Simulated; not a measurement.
# F3Tb2Si2, r2SCAN +U: a self-consistent calculation at fixed positions

Program: an electronic-structure code (development build), plane waves with its own PAW datasets. The cell is a known structure type with other elements put in, then strained and with its atoms displaced. It was generated, and needn't be a real material.

## Input

Lengths are in Å, energies in eV and positions fractional. Keys for the starting density, mixing and convergence are left out.

```yaml
crystal:
  lattice:
    - [0.029951, 3.92385, -0.066476]
    - [4.948981, -1.924387, 0.035733]
    - [1.172113, 0.115759, -6.242963]
  atoms:
    - { symbol: F, position: [0.922318, 0.00898, 0.994032] }
    - { symbol: Tb, position: [0.639074, 0.275775, 0.712749] }
    - { symbol: Tb, position: [0.362152, 0.749066, 0.336043] }
    - { symbol: F, position: [0.256771, 0.602414, 0.873419] }
    - { symbol: F, position: [0.710867, 0.366878, 0.123378] }
    - { symbol: Si, position: [0.096575, 0.208107, 0.380516] }
    - { symbol: Si, position: [0.944051, 0.775484, 0.626886] }
kpoints:
  mp_grid: { grid: [5, 4, 3], shift: [0.0, 0.5, 0.5] }
magnetization:
  spin_polarized: false
scf:
  occupations: { method: fermi_dirac, width: 0.028 }
hamiltonian:
  pseudopotentials: { kind: paw }
  xc: r2scan
  hubbard:
    projectors: all-electron-ortho-atomic
    sites: [{ species: Tb, l: f, u_eff: 7.3 }]
basis:
  ecutwfc: 500
```

## Result

- Free energy: -23609.1860 eV per cell, -3372.7409 eV per atom (its zero depends on the PAW datasets)
- Energy extrapolated to zero smearing: -23609.1819 eV per cell
- Valence electrons: 67
- k-points at the start of the run: 30
- Spin: not polarised

Electrons near each atom are the smooth valence density's integral over a sphere (radii in Å: F 0.96, Tb 1.40, Si 1.40). The spheres may overlap, only waves up to 11 Å⁻¹ are summed, and the values aren't ionic charges.

| Atom | Electrons |
|---|---|
| F 1 | 6.66 |
| Tb 2 | 16.67 |
| Tb 3 | 16.77 |
| F 4 | 6.64 |
| F 5 | 6.64 |
| Si 6 | 3.28 |
| Si 7 | 3.55 |

Eigenvalues of the Hubbard occupation matrices (for one spin):

- Tb 2 4f: 0.01 0.01 0.01 1.00 1.00 1.00 1.00
- Tb 3 4f: 0.01 0.01 0.01 1.00 1.00 1.00 1.00

Long-wave Fourier components of the smooth valence density, as its integral over the cell times exp(-iG·r), in electrons:

| h k l | d, Å | Re | Im |
|---|---|---|---|
| 0 0 1 | 6.241 | -0.50 | 2.33 |
| 0 1 0 | 4.879 | -4.53 | -0.99 |
| 0 1 1 | 4.240 | 16.6 | -7.79 |
| 1 0 0 | 3.650 | -10.2 | 2.41 |
| 1 -1 0 | 3.628 | -17.8 | 1.31 |
| 0 1 -1 | 3.541 | -15.8 | -2.28 |
| 1 0 1 | 3.298 | -2.03 | 5.92 |
| 1 -1 -1 | 3.188 | -4.21 | 1.17 |
| 0 0 2 | 3.120 | -9.73 | 5.45 |
| 1 -1 1 | 3.088 | 15.4 | 1.23 |
| 1 0 -1 | 3.021 | 17.0 | 5.02 |
| 0 1 2 | 2.880 | -13.2 | 4.65 |
| 1 1 0 | 2.514 | 27.7 | 2.26 |
| 1 0 2 | 2.499 | 33.4 | -2.32 |

This state isn't known to be the ground state.
